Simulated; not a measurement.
# Rb2F6Co, r2SCAN: a self-consistent calculation at fixed positions

Program: an electronic-structure code (development build), plane waves with its own PAW datasets. The cell is a known structure type with other elements put in, then strained and with its atoms displaced. It was generated, and needn't be a real material.

## Input

Lengths are in Å, energies in eV and positions fractional. Keys for the starting density, mixing and convergence are left out.

```yaml
crystal:
  lattice:
    - [0.008027, 4.381067, 4.377512]
    - [4.395289, -0.006905, 4.392444]
    - [4.38735, 4.38806, 0.001034]
  atoms:
    - { symbol: Rb, position: [0.248061, 0.275755, 0.238383] }
    - { symbol: Rb, position: [0.753997, 0.743534, 0.756107] }
    - { symbol: F, position: [0.807966, 0.200033, 0.192721] }
    - { symbol: F, position: [0.197194, 0.799829, 0.19315] }
    - { symbol: F, position: [0.193708, 0.792477, 0.804835] }
    - { symbol: F, position: [0.817364, 0.179621, 0.799404] }
    - { symbol: F, position: [0.211323, 0.199016, 0.793232] }
    - { symbol: F, position: [0.7939, 0.803254, 0.200305] }
    - { symbol: Co, position: [0.004132, 0.991879, 0.014182] }
kpoints:
  mp_grid: { grid: [4, 4, 4], shift: [0.0, 0.5, 0.0] }
magnetization:
  spin_polarized: false
scf:
  occupations: { method: fermi_dirac }
  lower_state_search: "off"
hamiltonian:
  pseudopotentials: { kind: paw }
  xc: r2scan
basis:
  ecutwfc: 500
```

## Result

- Free energy: -16550.8082 eV per cell, -1838.9787 eV per atom (its zero depends on the PAW datasets)
- Energy extrapolated to zero smearing: -16550.6769 eV per cell
- Valence electrons: 77
- k-points at the start of the run: 32
- Spin: not polarised

Electrons near each atom are the smooth valence density's integral over a sphere (radii in Å: Rb 1.40, F 0.96, Co 1.39). The spheres may overlap, only waves up to 11 Å⁻¹ are summed, and the values aren't ionic charges.

| Atom | Electrons |
|---|---|
| Rb 1 | 7.45 |
| Rb 2 | 7.45 |
| F 3 | 6.77 |
| F 4 | 6.82 |
| F 5 | 6.73 |
| F 6 | 6.74 |
| F 7 | 6.71 |
| F 8 | 6.74 |
| Co 9 | 19.87 |

Long-wave Fourier components of the smooth valence density, as its integral over the cell times exp(-iG·r), in electrons:

| h k l | d, Å | Re | Im |
|---|---|---|---|
| 0 1 0 | 5.077 | 26.1 | 1.16 |
| 1 1 1 | 5.066 | 26.7 | -0.62 |
| 0 0 1 | 5.064 | 27.9 | -0.98 |
| 1 0 0 | 5.054 | 27.6 | -0.69 |
| 1 0 1 | 4.388 | 17.9 | -1.45 |
| 0 1 1 | 4.387 | 17.3 | 0.95 |
| 1 1 0 | 4.384 | 17.0 | 1.87 |
| 1 2 1 | 3.107 | 13.6 | -0.30 |
| 0 1 -1 | 3.106 | 14.5 | 1.14 |
| 1 1 2 | 3.103 | 14.4 | -2.86 |
| 1 -1 0 | 3.103 | 15.2 | 0.57 |
| 2 1 1 | 3.097 | 14.2 | -1.15 |
| 1 0 -1 | 3.096 | 14.2 | 0.26 |
| 1 2 0 | 2.649 | 10.6 | 1.37 |

This state isn't known to be the ground state.
